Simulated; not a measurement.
# TbTe, a composed functional: a self-consistent calculation at fixed positions

Program: an electronic-structure code (development build), plane waves with its own PAW datasets. The cell is a known structure type with other elements put in, at an estimated volume. It was generated, and needn't be a real material.

## Input

Lengths are in Å, energies in eV and positions fractional. Keys for the starting density, mixing and convergence are left out.

```yaml
crystal:
  lattice:
    - [0.0, 3.024362, 3.024362]
    - [3.024362, 0.0, 3.024362]
    - [3.024362, 3.024362, 0.0]
  atoms:
    - { symbol: Tb, position: [0.0, 0.0, 0.0] }
    - { symbol: Te, position: [0.5, 0.5, 0.5] }
kpoints:
  mp_grid: { grid: [5, 5, 5], shift: [0.0, 0.0, 0.0] }
magnetization:
  spin_polarized: false
scf:
  occupations: { method: fermi_dirac, width: 0.0127 }
  lower_state_search: "off"
hamiltonian:
  pseudopotentials: { kind: paw }
  xc: { exchange: rpw86, correlation: lda }
basis:
  ecutwfc: 420
```

## Result

- Free energy: -17171.8778 eV per cell, -8585.9389 eV per atom (its zero depends on the PAW datasets)
- Energy extrapolated to zero smearing: -17171.8679 eV per cell
- Valence electrons: 35
- k-points at the start of the run: 10
- Spin: not polarised

Electrons near each atom are the smooth valence density's integral over a sphere (radii in Å: Tb 1.40, Te 1.40). The spheres may overlap, only waves up to 11 Å⁻¹ are summed, and the values aren't ionic charges.

| Atom | Electrons |
|---|---|
| Tb 1 | 16.99 |
| Te 2 | 14.45 |

Long-wave Fourier components of the smooth valence density, as its integral over the cell times exp(-iG·r), in electrons:

| h k l | d, Å | Re | Im |
|---|---|---|---|
| 0 1 0 | 3.492 | 2.26 | 0.00 |
| 1 0 0 | 3.492 | 2.26 | 0.00 |
| 1 1 1 | 3.492 | 2.26 | 0.00 |
| 0 0 1 | 3.492 | 2.26 | 0.00 |
| 0 1 1 | 3.024 | 21.3 | 0.00 |
| 1 0 1 | 3.024 | 21.3 | 0.00 |
| 1 1 0 | 3.024 | 21.3 | 0.00 |
| 1 1 2 | 2.139 | 15.0 | 0.00 |
| 1 2 1 | 2.139 | 15.0 | 0.00 |
| 1 -1 0 | 2.139 | 15.0 | 0.00 |
| 2 1 1 | 2.139 | 15.0 | 0.00 |
| 0 1 -1 | 2.139 | 15.0 | 0.00 |
| 1 0 -1 | 2.139 | 15.0 | 0.00 |
| 1 -1 1 | 1.824 | 1.62 | 0.00 |

A later search on this cell and these settings reached a state 168 meV per atom lower, so the state above isn't the ground state.
